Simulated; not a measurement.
# Sr2Be2Bi2, PBE: a self-consistent calculation at fixed positions

Program: an electronic-structure code (development build), plane waves with its own PAW datasets. The cell is a known structure type with other elements put in, then strained and with its atoms displaced. It was generated, and needn't be a real material.

## Input

Lengths are in Å, energies in eV and positions fractional. Keys for the starting density, mixing and convergence are left out.

```yaml
crystal:
  lattice:
    - [4.59624, -0.017937, 0.019017]
    - [-2.313654, 3.967406, 0.018027]
    - [0.033072, 0.055296, 8.078883]
  atoms:
    - { symbol: Sr, position: [0.960618, 0.985267, 0.011315] }
    - { symbol: Sr, position: [0.944706, 0.00735, 0.48528] }
    - { symbol: Be, position: [0.355826, 0.639125, 0.255505] }
    - { symbol: Be, position: [0.6939, 0.344819, 0.768229] }
    - { symbol: Bi, position: [0.396927, 0.638125, 0.738927] }
    - { symbol: Bi, position: [0.753389, 0.331916, 0.271716] }
kpoints:
  mp_grid: { grid: [5, 5, 3], shift: [0.0, 0.5, 0.0] }
magnetization:
  spin_polarized: false
scf:
  occupations: { method: fermi_dirac }
  lower_state_search: "off"
hamiltonian:
  pseudopotentials: { kind: paw }
  xc: pbe
basis:
  ecutwfc: 420
```

## Result

- Free energy: -32065.7574 eV per cell, -5344.2929 eV per atom (its zero depends on the PAW datasets)
- Energy extrapolated to zero smearing: -32065.6830 eV per cell
- Valence electrons: 54
- k-points at the start of the run: 38
- Spin: not polarised

Electrons near each atom are the smooth valence density's integral over a sphere (radii in Å: Sr 1.40, Be 1.31, Bi 1.40). The spheres may overlap, only waves up to 11 Å⁻¹ are summed, and the values aren't ionic charges.

| Atom | Electrons |
|---|---|
| Sr 1 | 8.14 |
| Sr 2 | 8.26 |
| Be 3 | 1.69 |
| Be 4 | 1.63 |
| Bi 5 | 13.06 |
| Bi 6 | 13.14 |

Long-wave Fourier components of the smooth valence density, as its integral over the cell times exp(-iG·r), in electrons:

| h k l | d, Å | Re | Im |
|---|---|---|---|
| 0 0 1 | 8.078 | -2.64 | -1.36 |
| 0 0 2 | 4.039 | -9.67 | 1.93 |
| 1 -1 0 | 3.988 | 2.50 | 8.91 |
| 1 0 0 | 3.961 | 2.80 | 7.81 |
| 0 1 0 | 3.958 | -0.67 | -0.87 |
| 1 -1 1 | 3.577 | -10.6 | 6.10 |
| 1 0 1 | 3.576 | 14.5 | -9.62 |
| 1 -1 -1 | 3.576 | 13.4 | -9.00 |
| 0 1 1 | 3.574 | -13.0 | -1.04 |
| 1 0 -1 | 3.537 | -13.1 | 6.96 |
| 0 1 -1 | 3.535 | 14.8 | 3.55 |
| 1 0 2 | 2.848 | 11.4 | 0.67 |
| 0 1 2 | 2.847 | 20.0 | 0.60 |
| 1 -1 2 | 2.838 | 16.1 | -3.60 |

This state isn't known to be the ground state.
